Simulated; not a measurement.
# B6K2H6, r2SCAN: a self-consistent calculation at fixed positions

Program: an electronic-structure code (development build), plane waves with its own PAW datasets. The cell is a known structure type with other elements put in, at an estimated volume, with no exact symmetry. It was generated, and needn't be a real material.

## Input

Lengths are in Å, energies in eV and positions fractional. Keys for the starting density, mixing and convergence are left out.

```yaml
crystal:
  lattice:
    - [0.0933668, 4.32546112, 4.34329961]
    - [4.37085544, 0.06729884, 4.36936757]
    - [4.40949721, 4.39017086, 0.02865707]
  atoms:
    - { symbol: B, position: [0.856418, 0.123508, 0.155245] }
    - { symbol: B, position: [0.168543, 0.84421, 0.129238] }
    - { symbol: B, position: [0.122274, 0.880881, 0.838201] }
    - { symbol: B, position: [0.86963, 0.117137, 0.863547] }
    - { symbol: B, position: [0.162711, 0.121558, 0.869717] }
    - { symbol: B, position: [0.870573, 0.843455, 0.148211] }
    - { symbol: K, position: [0.250672, 0.241374, 0.253864] }
    - { symbol: K, position: [0.741933, 0.748509, 0.744377] }
    - { symbol: H, position: [0.74267, 0.27115, 0.251956] }
    - { symbol: H, position: [0.261375, 0.73411, 0.254673] }
    - { symbol: H, position: [0.277688, 0.746912, 0.747584] }
    - { symbol: H, position: [0.745116, 0.24092, 0.756042] }
    - { symbol: H, position: [0.260795, 0.264904, 0.730858] }
    - { symbol: H, position: [0.727756, 0.733678, 0.266609] }
kpoints:
  mp_grid: { grid: [4, 4, 4], shift: [0.0, 0.0, 0.5] }
magnetization:
  spin_polarized: false
scf:
  occupations: { method: fermi_dirac, width: 0.0306 }
  lower_state_search: "off"
hamiltonian:
  pseudopotentials: { kind: paw }
  xc: r2scan
basis:
  ecutwfc: 500
```

## Result

- Free energy: -4120.8551 eV per cell, -294.3468 eV per atom (its zero depends on the PAW datasets)
- Energy extrapolated to zero smearing: -4120.8551 eV per cell
- Valence electrons: 42
- k-points at the start of the run: 32
- Spin: not polarised

Electrons near each atom are the smooth valence density's integral over a sphere (radii in Å: B 1.15, K 1.40, H 0.66). The spheres may overlap, only waves up to 11 Å⁻¹ are summed, and the values aren't ionic charges.

| Atom | Electrons |
|---|---|
| B 1 | 3.63 |
| B 2 | 3.83 |
| B 3 | 4.02 |
| B 4 | 4.04 |
| B 5 | 3.72 |
| B 6 | 3.72 |
| K 7 | 7.83 |
| K 8 | 7.83 |
| H 9 | 0.89 |
| H 10 | 1.01 |
| H 11 | 0.95 |
| H 12 | 0.96 |
| H 13 | 0.90 |
| H 14 | 0.86 |

Long-wave Fourier components of the smooth valence density, as its integral over the cell times exp(-iG·r), in electrons:

| h k l | d, Å | Re | Im |
|---|---|---|---|
| 1 1 1 | 5.080 | 8.89 | 0.15 |
| 0 0 1 | 5.036 | 8.06 | -0.03 |
| 0 1 0 | 4.976 | 9.34 | 0.66 |
| 1 0 0 | 4.936 | 7.78 | -0.42 |
| 1 1 0 | 4.342 | -3.65 | -0.67 |
| 0 1 1 | 4.342 | -3.57 | 0.55 |
| 1 0 1 | 4.323 | -3.74 | -0.54 |
| 1 1 2 | 3.111 | 10.2 | 0.48 |
| 1 2 1 | 3.090 | 10.9 | 1.69 |
| 2 1 1 | 3.064 | 10.1 | 1.17 |
| 0 1 -1 | 3.063 | 10.8 | -0.27 |
| 1 0 -1 | 3.051 | 10.3 | -0.23 |
| 1 -1 0 | 3.018 | 10.7 | -0.37 |
| 1 2 2 | 2.648 | 0.32 | -0.02 |

This state isn't known to be the ground state.
